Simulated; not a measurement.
# Pt6Sb2Se8, a composed functional: a self-consistent calculation at fixed positions

Program: an electronic-structure code (development build), plane waves with its own PAW datasets. The cell is a slab in vacuum. It was generated, and needn't be a real material.

## Input

Lengths are in Å, energies in eV and positions fractional. Keys for the starting density, mixing and convergence are left out.

```yaml
crystal:
  lattice:
    - [8.081074, 0.0, 0.0]
    - [-0.098937, 6.960271, 0.0]
    - [0.0, 0.0, 18.671051]
  atoms:
    - { symbol: Pt, position: [0.007802, 0.183822, 0.20169] }
    - { symbol: Pt, position: [0.501254, 0.842278, 0.023488] }
    - { symbol: Pt, position: [0.251592, 0.335932, 0.027046] }
    - { symbol: Pt, position: [0.275403, 0.678805, 0.196706] }
    - { symbol: Pt, position: [0.751123, 0.328939, 0.018678] }
    - { symbol: Pt, position: [0.754125, 0.670263, 0.197483] }
    - { symbol: Sb, position: [0.000149, 0.828337, 0.024748] }
    - { symbol: Sb, position: [0.503727, 0.161992, 0.200476] }
    - { symbol: Se, position: [0.011224, 0.831756, 0.157434] }
    - { symbol: Se, position: [0.518123, 0.160772, 0.331755] }
    - { symbol: Se, position: [0.008029, 0.171766, 0.335198] }
    - { symbol: Se, position: [0.506711, 0.845128, 0.154038] }
    - { symbol: Se, position: [0.256304, 0.337716, 0.157976] }
    - { symbol: Se, position: [0.264805, 0.667194, 0.328829] }
    - { symbol: Se, position: [0.757192, 0.329345, 0.151487] }
    - { symbol: Se, position: [0.750201, 0.656673, 0.332127] }
kpoints:
  mp_grid: { grid: [3, 3, 1], shift: [0.5, 0.0, 0.0] }
magnetization:
  spin_polarized: false
scf:
  occupations: { method: fermi_dirac }
  lower_state_search: "off"
hamiltonian:
  pseudopotentials: { kind: paw }
  xc: { exchange: { slater: 0.55, pbe: 0.45 }, correlation: pbe }
basis:
  ecutwfc: 420
```

## Result

- Free energy: -129848.1882 eV per cell, -8115.5118 eV per atom (its zero depends on the PAW datasets)
- Energy extrapolated to zero smearing: -129847.8533 eV per cell
- Valence electrons: 266
- k-points at the start of the run: 5
- Spin: not polarised

Electrons near each atom are the smooth valence density's integral over a sphere (radii in Å: Pt 1.40, Sb 1.40, Se 1.40). The spheres may overlap, only waves up to 11 Å⁻¹ are summed, and the values aren't ionic charges.

| Atom | Electrons |
|---|---|
| Pt 1 | 16.95 |
| Pt 2 | 16.60 |
| Pt 3 | 16.59 |
| Pt 4 | 17.04 |
| Pt 5 | 16.58 |
| Pt 6 | 16.92 |
| Sb 7 | 12.83 |
| Sb 8 | 13.35 |
| Se 9 | 15.13 |
| Se 10 | 14.74 |
| Se 11 | 14.61 |
| Se 12 | 15.39 |
| Se 13 | 15.22 |
| Se 14 | 14.63 |
| Se 15 | 15.12 |
| Se 16 | 14.60 |

Long-wave Fourier components of the smooth valence density, as its integral over the cell times exp(-iG·r), in electrons:

| h k l | d, Å | Re | Im |
|---|---|---|---|
| 0 0 1 | 18.671 | 92.8 | -182 |
| 0 0 2 | 9.335 | -43.8 | -61.8 |
| 1 0 0 | 8.080 | -3.53 | 0.42 |
| 1 0 1 | 7.416 | -3.95 | 0.18 |
| 1 0 -1 | 7.416 | -1.86 | -0.92 |
| 0 1 0 | 6.960 | -2.21 | -1.10 |
| 0 1 1 | 6.522 | 0.57 | -0.01 |
| 0 1 -1 | 6.522 | -3.01 | -2.53 |
| 0 0 3 | 6.224 | 7.18 | -2.33 |
| 1 0 2 | 6.110 | -6.15 | 1.83 |
| 1 0 -2 | 6.110 | -0.39 | 2.09 |
| 0 1 2 | 5.580 | 2.60 | -4.55 |
| 0 1 -2 | 5.580 | -2.43 | -5.54 |
| 1 -1 0 | 5.311 | -4.98 | 8.16 |

This state isn't known to be the ground state.
